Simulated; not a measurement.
# Ge4Fe6LiN, LDA: a self-consistent calculation at fixed positions

Program: an electronic-structure code (development build), plane waves with its own PAW datasets. The cell is a crystal's, with a point defect. It was generated, and needn't be a real material.

## Input

Lengths are in Å, energies in eV and positions fractional. Keys for the starting density, mixing and convergence are left out.

```yaml
crystal:
  lattice:
    - [-0.02887, 5.142385, -0.007836]
    - [4.473112, -2.596197, -0.010845]
    - [2.99096, -0.006471, -6.683751]
  atoms:
    - { symbol: Ge, position: [0.323003, 0.601392, 0.499784] }
    - { symbol: Ge, position: [0.698274, 0.395252, 0.466099] }
    - { symbol: Ge, position: [0.113032, 0.278837, 0.875622] }
    - { symbol: Ge, position: [0.861586, 0.713778, 0.109301] }
    - { symbol: Fe, position: [0.418152, 0.781232, 0.202334] }
    - { symbol: Fe, position: [0.583798, 0.17681, 0.80818] }
    - { symbol: Li, position: [0.99297, 0.011894, 0.501047] }
    - { symbol: Fe, position: [0.62773, 0.697316, 0.793668] }
    - { symbol: Fe, position: [0.919868, 0.278211, 0.176948] }
    - { symbol: Fe, position: [0.363325, 0.28603, 0.18188] }
    - { symbol: Fe, position: [0.115397, 0.717224, 0.812269] }
    - { symbol: "N", position: [0.734257, 0.079578, 0.990401] }
kpoints:
  mp_grid: { grid: [4, 5, 3], shift: [0.5, 0.5, 0.5] }
magnetization:
  spin_polarized: false
scf:
  occupations: { method: methfessel_paxton, width: 0.0531 }
  lower_state_search: "off"
hamiltonian:
  pseudopotentials: { kind: paw }
  xc: lda
basis:
  ecutwfc: 420
```

## Result

- Free energy: -43949.1268 eV per cell, -3662.4272 eV per atom (its zero depends on the PAW datasets)
- Energy extrapolated to zero smearing: -43949.1269 eV per cell
- Valence electrons: 160
- k-points at the start of the run: 30
- Spin: not polarised

Electrons near each atom are the smooth valence density's integral over a sphere (radii in Å: Ge 1.40, Fe 1.40, Li 1.40, N 1.02). The spheres may overlap, only waves up to 11 Å⁻¹ are summed, and the values aren't ionic charges.

| Atom | Electrons |
|---|---|
| Ge 1 | 13.35 |
| Ge 2 | 12.98 |
| Ge 3 | 14.31 |
| Ge 4 | 13.52 |
| Fe 5 | 16.72 |
| Fe 6 | 16.87 |
| Li 7 | 3.15 |
| Fe 8 | 15.81 |
| Fe 9 | 16.25 |
| Fe 10 | 15.88 |
| Fe 11 | 16.01 |
| N 12 | 5.58 |

Long-wave Fourier components of the smooth valence density, as its integral over the cell times exp(-iG·r), in electrons:

| h k l | d, Å | Re | Im |
|---|---|---|---|
| 0 0 1 | 6.674 | 27.7 | -0.66 |
| 1 -1 0 | 4.368 | -8.43 | 9.47 |
| 0 1 1 | 4.357 | 3.33 | -0.85 |
| 1 0 0 | 4.323 | -10.5 | 3.16 |
| 1 -1 -1 | 4.087 | -2.85 | 6.20 |
| 0 1 0 | 4.064 | -20.6 | -1.61 |
| 1 0 1 | 4.062 | 8.42 | 3.54 |
| 0 1 2 | 3.339 | -4.92 | -4.93 |
| 0 0 2 | 3.337 | -26.3 | 2.23 |
| 1 -1 1 | 3.336 | 10.4 | -0.12 |
| 1 0 -1 | 3.309 | 15.7 | 2.62 |
| 1 -1 -2 | 2.985 | 3.42 | 6.53 |
| 1 0 2 | 2.980 | 12.3 | 3.85 |
| 0 1 -1 | 2.970 | 20.9 | -6.63 |

This state isn't known to be the ground state.
